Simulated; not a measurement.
# ReTmO6Ba2, r2SCAN +U: a self-consistent calculation at fixed positions

Program: an electronic-structure code (development build), plane waves with its own PAW datasets. The cell is strained, with displaced atoms. It was generated, and needn't be a real material.

## Input

Lengths are in Å, energies in eV and positions fractional. Keys for the starting density, mixing and convergence are left out.

```yaml
crystal:
  lattice:
    - [0.060092, 4.122969, 4.117029]
    - [4.120508, 0.037188, 4.139933]
    - [4.174635, 4.2, -0.016939]
  atoms:
    - { symbol: Re, position: [0.009675, 0.998586, 0.998438], spin: 2.0 }
    - { symbol: Tm, position: [0.490166, 0.510362, 0.487227], spin: -2.0 }
    - { symbol: O, position: [0.737128, 0.249523, 0.245588], spin: 0.0 }
    - { symbol: O, position: [0.269703, 0.734951, 0.241435], spin: 0.0 }
    - { symbol: O, position: [0.254536, 0.752367, 0.737078], spin: 0.0 }
    - { symbol: O, position: [0.746965, 0.24912, 0.751593], spin: 0.0 }
    - { symbol: O, position: [0.249192, 0.229566, 0.774609], spin: 0.0 }
    - { symbol: O, position: [0.747135, 0.73636, 0.270147], spin: 0.0 }
    - { symbol: Ba, position: [0.244693, 0.227307, 0.254067], spin: 0.0 }
    - { symbol: Ba, position: [0.740712, 0.781248, 0.748005], spin: 0.0 }
kpoints:
  mp_grid: { grid: [4, 4, 4], shift: [0.5, 0.5, 0.5] }
magnetization:
  spin_polarized: true
scf:
  occupations: { method: fermi_dirac }
hamiltonian:
  pseudopotentials: { kind: paw }
  xc: r2scan
  hubbard:
    projectors: all-electron-ortho-atomic
    sites:
      - { species: Re, l: d, u_eff: 3.42 }
      - { species: Tm, l: f, u_eff: 4.56 }
      - { species: O, l: p, u_eff: 2.23 }
    v: [{ species: [Re, O], l: [d, p], v: 0.3, r_cut: 2.337 }]
basis:
  ecutwfc: 500
```

## Result

- Free energy: -39147.2001 eV per cell, -3914.7200 eV per atom (its zero depends on the PAW datasets)
- Energy extrapolated to zero smearing: -39147.1976 eV per cell
- Valence electrons: 94
- k-points at the start of the run: 32
- Spin: collinear
- Total spin moment of the cell: about 0.0 μB

Electrons near each atom are the smooth valence density's integral over a sphere (radii in Å: Re 1.40, Tm 1.40, O 0.95, Ba 1.40). The spheres may overlap, only waves up to 11 Å⁻¹ are summed, and the values aren't ionic charges. The spin moments are the program's own, from other spheres that don't overlap.

| Atom | Electrons | Spin moment, μB |
|---|---|---|
| Re 1 | 13.58 | 1.02 |
| Tm 2 | 21.72 | -1.95 |
| O 3 | 5.79 | 0.02 |
| O 4 | 5.84 | 0.05 |
| O 5 | 5.79 | 0.01 |
| O 6 | 5.75 | 0.05 |
| O 7 | 5.80 | 0.01 |
| O 8 | 5.78 | -0.01 |
| Ba 9 | 7.38 | 0.00 |
| Ba 10 | 7.38 | 0.00 |

Long-wave Fourier components of the smooth valence density, as its integral over the cell times exp(-iG·r), in electrons:

| h k l | d, Å | Re | Im |
|---|---|---|---|
| 0 0 1 | 4.828 | -7.90 | -1.47 |
| 1 1 1 | 4.802 | -9.12 | -1.85 |
| 0 1 0 | 4.745 | -5.99 | 1.31 |
| 1 0 0 | 4.710 | -9.54 | -1.75 |
| 1 0 1 | 4.142 | 27.9 | 1.44 |
| 1 1 0 | 4.137 | 28.6 | -1.87 |
| 0 1 1 | 4.116 | 28.4 | 0.71 |
| 1 1 2 | 2.961 | 20.7 | -0.81 |
| 0 1 -1 | 2.941 | 20.8 | -5.42 |
| 1 2 1 | 2.920 | 20.4 | -0.92 |
| 1 0 -1 | 2.916 | 20.7 | -2.28 |
| 2 1 1 | 2.913 | 20.3 | 3.01 |
| 1 -1 0 | 2.880 | 20.0 | 1.64 |
| 1 0 2 | 2.521 | -6.58 | -3.41 |

This state isn't known to be the ground state. An open f shell has many self-consistent states, and a run often ends in a higher one.
